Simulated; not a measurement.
# Lu2Si2Al, r2SCAN with spin-orbit coupling: a self-consistent calculation at fixed positions

Program: an electronic-structure code (development build), plane waves with its own PAW datasets. The cell is strained, with displaced atoms. It was generated, and needn't be a real material.

## Input

Lengths are in Å, energies in eV and positions fractional. Keys for the starting density, mixing and convergence are left out.

```yaml
crystal:
  lattice:
    - [-0.004125, 0.002153, 3.992008]
    - [4.150821, -2.825467, 1.990142]
    - [4.212772, 2.911419, -1.998819]
  atoms:
    - { symbol: Lu, position: [0.467633, 0.735842, 0.70594] }
    - { symbol: Lu, position: [0.481166, 0.295119, 0.262095] }
    - { symbol: Si, position: [0.766035, 0.717554, 0.275073] }
    - { symbol: Si, position: [0.173214, 0.307986, 0.706424] }
    - { symbol: Al, position: [0.025771, 0.989784, 0.995918] }
kpoints:
  mp_grid: { grid: [6, 4, 4], shift: [0.0, 0.0, 0.0] }
magnetization:
  noncollinear: true
  spin_orbit: true
scf:
  occupations: { method: gaussian, width: 0.0896 }
hamiltonian:
  pseudopotentials: { kind: paw_fr }
  xc: r2scan
basis:
  ecutwfc: 500
```

## Result

- Free energy: -31259.2306 eV per cell, -6251.8461 eV per atom (its zero depends on the PAW datasets)
- Energy extrapolated to zero smearing: -31259.2270 eV per cell
- Valence electrons: 61
- k-points at the start of the run: 52
- Spin: spinor wavefunctions, with every site's spin moment under 0.01 μB

Electrons near each atom are the smooth valence density's integral over a sphere (radii in Å: Lu 1.40, Si 1.40, Al 1.40). The spheres may overlap, only waves up to 11 Å⁻¹ are summed, and the values aren't ionic charges.

| Atom | Electrons |
|---|---|
| Lu 1 | 22.94 |
| Lu 2 | 22.93 |
| Si 3 | 3.59 |
| Si 4 | 3.54 |
| Al 5 | 2.24 |

Long-wave Fourier components of the smooth valence density, as its integral over the cell times exp(-iG·r), in electrons:

| h k l | d, Å | Re | Im |
|---|---|---|---|
| 0 0 1 | 4.777 | -6.79 | -0.75 |
| 0 1 0 | 4.687 | -7.52 | 0.97 |
| 0 1 1 | 4.181 | -32.2 | -0.09 |
| 1 0 -1 | 3.606 | 2.61 | -0.36 |
| 1 1 0 | 3.600 | 6.14 | 0.05 |
| 1 0 0 | 3.279 | -34.1 | -5.77 |
| 1 1 -1 | 3.275 | -34.7 | 1.26 |
| 0 1 -1 | 2.869 | 31.4 | -6.29 |
| 1 0 -2 | 2.595 | 30.1 | -1.24 |
| 1 1 1 | 2.592 | 28.7 | 4.71 |
| 1 -1 -1 | 2.568 | 29.6 | 4.66 |
| 1 2 0 | 2.562 | 28.8 | -0.96 |
| 0 1 2 | 2.528 | 15.6 | 1.62 |
| 0 2 1 | 2.487 | 15.4 | -1.42 |

This state isn't known to be the ground state.
